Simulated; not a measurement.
# Ga4Nb10Ge2, r2SCAN: a self-consistent calculation at fixed positions

Program: an electronic-structure code (development build), plane waves with its own PAW datasets. The cell is a known structure type with other elements put in, at an estimated volume. It was generated, and needn't be a real material.

## Input

Lengths are in Å, energies in eV and positions fractional. Keys for the starting density, mixing and convergence are left out.

```yaml
crystal:
  lattice:
    - [0.0, 0.0, 4.963985]
    - [5.091998, -5.091998, 2.481993]
    - [5.091998, 5.091998, -2.481993]
  atoms:
    - { symbol: Ga, position: [0.6683, 0.5, 0.8366] }
    - { symbol: Ga, position: [0.1683, 0.1634, 0.5] }
    - { symbol: Ga, position: [0.3317, 0.5, 0.1634] }
    - { symbol: Ga, position: [0.8317, 0.8366, 0.5] }
    - { symbol: Nb, position: [0.21346, 0.85692, 0.28384] }
    - { symbol: Nb, position: [0.07038, 0.71616, 0.85692] }
    - { symbol: Nb, position: [0.78654, 0.14308, 0.71616] }
    - { symbol: Nb, position: [0.92962, 0.28384, 0.14308] }
    - { symbol: Nb, position: [0.28654, 0.28384, 0.85692] }
    - { symbol: Nb, position: [0.42962, 0.85692, 0.71616] }
    - { symbol: Nb, position: [0.71346, 0.71616, 0.14308] }
    - { symbol: Nb, position: [0.57038, 0.14308, 0.28384] }
    - { symbol: Nb, position: [0.75, 0.5, 0.5] }
    - { symbol: Nb, position: [0.25, 0.5, 0.5] }
    - { symbol: Ge, position: [0.25, 0.0, 0.0] }
    - { symbol: Ge, position: [0.75, 0.0, 0.0] }
kpoints:
  mp_grid: { grid: [4, 3, 3], shift: [0.5, 0.5, 0.5] }
magnetization:
  spin_polarized: false
scf:
  occupations: { method: fermi_dirac }
  lower_state_search: "off"
hamiltonian:
  pseudopotentials: { kind: paw }
  xc: r2scan
basis:
  ecutwfc: 500
```

## Result

- Free energy: -69409.6348 eV per cell, -4338.1022 eV per atom (its zero depends on the PAW datasets)
- Energy extrapolated to zero smearing: -69409.4869 eV per cell
- Valence electrons: 210
- k-points at the start of the run: 12
- Spin: not polarised

Electrons near each atom are the smooth valence density's integral over a sphere (radii in Å: Ga 1.40, Nb 1.40, Ge 1.40). The spheres may overlap, only waves up to 11 Å⁻¹ are summed, and the values aren't ionic charges.

| Atom | Electrons |
|---|---|
| Ga 1 | 12.51 |
| Ga 2 | 12.51 |
| Ga 3 | 12.51 |
| Ga 4 | 12.51 |
| Nb 5 | 11.48 |
| Nb 6 | 11.48 |
| Nb 7 | 11.48 |
| Nb 8 | 11.48 |
| Nb 9 | 11.48 |
| Nb 10 | 11.48 |
| Nb 11 | 11.48 |
| Nb 12 | 11.48 |
| Nb 13 | 11.65 |
| Nb 14 | 11.65 |
| Ge 15 | 13.91 |
| Ge 16 | 13.91 |

Long-wave Fourier components of the smooth valence density, as its integral over the cell times exp(-iG·r), in electrons:

| h k l | d, Å | Re | Im |
|---|---|---|---|
| 0 0 1 | 7.201 | 10.2 | 0.00 |
| 0 1 0 | 7.201 | 10.2 | 0.00 |
| 0 1 1 | 5.092 | 10.5 | 0.00 |
| 0 1 -1 | 5.092 | 10.5 | 0.00 |
| 0 0 2 | 3.601 | 11.2 | 0.00 |
| 0 2 0 | 3.601 | 11.2 | 0.00 |
| 1 0 -2 | 3.356 | 11.7 | 0.00 |
| 1 1 -2 | 3.356 | -11.7 | 0.00 |
| 1 0 1 | 3.356 | -11.7 | 0.00 |
| 1 1 1 | 3.356 | 11.7 | 0.00 |
| 1 2 -1 | 3.356 | 11.7 | 0.00 |
| 1 -1 -1 | 3.356 | -11.7 | 0.00 |
| 1 2 0 | 3.356 | -11.7 | 0.00 |
| 1 -1 0 | 3.356 | 11.7 | 0.00 |

This state isn't known to be the ground state.
